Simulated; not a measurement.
# LuRb2O4Br, a composed functional: a self-consistent calculation at fixed positions

Program: an electronic-structure code (development build), plane waves with its own PAW datasets. The cell is a known structure type with other elements put in, at an estimated volume, with no exact symmetry. It was generated, and needn't be a real material.

## Input

Lengths are in Å, energies in eV and positions fractional. Keys for the starting density, mixing and convergence are left out.

```yaml
crystal:
  lattice:
    - [3.95997075, 0.01536329, -0.0453953]
    - [0.01536329, 4.06616608, -0.00249412]
    - [-0.10779264, -0.00592254, 9.11067438]
  atoms:
    - { symbol: Lu, position: [0.001603, 0.011312, 0.99393] }
    - { symbol: Rb, position: [0.497713, 0.497991, 0.729757] }
    - { symbol: Rb, position: [0.491987, 0.489733, 0.27498] }
    - { symbol: O, position: [0.503979, 0.996399, 0.851743] }
    - { symbol: O, position: [0.992903, 0.500621, 0.855447] }
    - { symbol: O, position: [0.503953, 0.007765, 0.143227] }
    - { symbol: O, position: [0.997931, 0.498154, 0.146528] }
    - { symbol: Br, position: [0.992081, 0.004757, 0.499753] }
kpoints:
  mp_grid: { grid: [5, 5, 2], shift: [0.0, 0.0, 0.5] }
magnetization:
  spin_polarized: false
scf:
  occupations: { method: fermi_dirac }
  lower_state_search: "off"
hamiltonian:
  pseudopotentials: { kind: paw }
  xc: { exchange: { b88: 0.24, pbe: 0.76 }, correlation: vwn5 }
basis:
  ecutwfc: 420
```

## Result

- Free energy: -26576.2704 eV per cell, -3322.0338 eV per atom (its zero depends on the PAW datasets)
- Energy extrapolated to zero smearing: -26576.0711 eV per cell
- Valence electrons: 74
- k-points at the start of the run: 25
- Spin: not polarised

Electrons near each atom are the smooth valence density's integral over a sphere (radii in Å: Lu 1.40, Rb 1.40, O 0.95, Br 1.40). The spheres may overlap, only waves up to 11 Å⁻¹ are summed, and the values aren't ionic charges.

| Atom | Electrons |
|---|---|
| Lu 1 | 22.78 |
| Rb 2 | 7.74 |
| Rb 3 | 7.71 |
| O 4 | 5.54 |
| O 5 | 5.54 |
| O 6 | 5.51 |
| O 7 | 5.50 |
| Br 8 | 6.00 |

Long-wave Fourier components of the smooth valence density, as its integral over the cell times exp(-iG·r), in electrons:

| h k l | d, Å | Re | Im |
|---|---|---|---|
| 0 0 1 | 9.109 | 29.2 | 0.99 |
| 0 0 2 | 4.554 | 7.88 | 1.90 |
| 0 1 0 | 4.066 | 12.7 | -2.15 |
| 1 0 0 | 3.959 | 12.6 | 0.21 |
| 0 1 -1 | 3.715 | 17.1 | -2.10 |
| 0 1 1 | 3.711 | 16.0 | -0.47 |
| 1 0 -1 | 3.662 | 16.9 | -0.56 |
| 1 0 1 | 3.600 | 16.2 | 0.55 |
| 0 0 3 | 3.036 | 1.19 | 1.58 |
| 0 1 -2 | 3.035 | 28.5 | -1.97 |
| 0 1 2 | 3.031 | 28.1 | -0.01 |
| 1 0 -2 | 3.023 | 28.4 | -1.08 |
| 1 0 2 | 2.954 | 27.6 | 1.28 |
| 1 1 0 | 2.847 | 9.71 | -0.70 |

This state isn't known to be the ground state.
